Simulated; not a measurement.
# Sn3Mg3La3, PBE0: a self-consistent calculation at fixed positions

Program: an electronic-structure code (development build), plane waves with its own PAW datasets. The cell is a known structure type with other elements put in, at an estimated volume. It was generated, and needn't be a real material.

## Input

Lengths are in Å, energies in eV and positions fractional. Keys for the starting density, mixing and convergence are left out.

```yaml
crystal:
  lattice:
    - [8.00426, 0.0, 0.0]
    - [-4.00213, 6.931897, 0.0]
    - [0.0, 0.0, 4.839197]
  atoms:
    - { symbol: Sn, position: [0.3333, 0.6667, 0.5] }
    - { symbol: Sn, position: [0.6667, 0.3333, 0.5] }
    - { symbol: Sn, position: [0.0, 0.0, 0.0] }
    - { symbol: Mg, position: [0.2415, 0.0, 0.5] }
    - { symbol: Mg, position: [0.7585, 0.7585, 0.5] }
    - { symbol: Mg, position: [0.0, 0.2415, 0.5] }
    - { symbol: La, position: [0.57829, 0.0, 0.0] }
    - { symbol: La, position: [0.42171, 0.42171, 0.0] }
    - { symbol: La, position: [0.0, 0.57829, 0.0] }
kpoints:
  mp_grid: { grid: [2, 2, 2], shift: [0, 0, 0] }
magnetization:
  spin_polarized: false
scf:
  occupations: { method: fermi_dirac }
hamiltonian:
  pseudopotentials: { kind: paw }
  xc: pbe0
basis:
  ecutwfc: 420
```

## Result

The hybrid ran on the mesh above. Its free energy and density were then corrected to a 3×3×4 mesh, by adding the change that a PBE run showed between the two meshes.

- Free energy: -42621.6038 eV per cell, -4735.7338 eV per atom (its zero depends on the PAW datasets)
- Valence electrons: 105
- k-points at the start of the run: 6
- Spin: not polarised

Electrons near each atom are the smooth valence density's integral over a sphere (radii in Å: Sn 1.40, Mg 1.40, La 1.40). The spheres may overlap, only waves up to 11 Å⁻¹ are summed, and the values aren't ionic charges.

| Atom | Electrons |
|---|---|
| Sn 1 | 12.32 |
| Sn 2 | 12.32 |
| Sn 3 | 12.29 |
| Mg 4 | 8.83 |
| Mg 5 | 8.83 |
| Mg 6 | 8.83 |
| La 7 | 8.10 |
| La 8 | 8.10 |
| La 9 | 8.10 |

Long-wave Fourier components of the smooth valence density, as the integral over the cell of the density times exp(-iG·r), in electrons:

| h k l | d, Å | Re | Im |
|---|---|---|---|
| 1 0 0 | 6.932 | 3.37 | 0.00 |
| 0 1 0 | 6.932 | 3.37 | 0.00 |
| 1 -1 0 | 6.932 | 3.36 | 0.00 |
| 0 0 1 | 4.839 | -15.4 | 0.00 |
| 1 1 0 | 4.002 | 16.3 | -4.47 |
| 2 -1 0 | 4.002 | 16.3 | 4.47 |
| 1 -2 0 | 4.002 | 16.3 | -4.47 |
| 0 1 1 | 3.968 | 6.91 | 0.00 |
| 0 1 -1 | 3.968 | 6.91 | 0.00 |
| 1 0 1 | 3.968 | 6.91 | 0.00 |
| 1 0 -1 | 3.968 | 6.91 | 0.00 |
| 1 -1 1 | 3.968 | 6.92 | 0.00 |
| 1 -1 -1 | 3.968 | 6.92 | 0.00 |
| 2 0 0 | 3.466 | 2.71 | 0.00 |

This state isn't known to be the ground state.
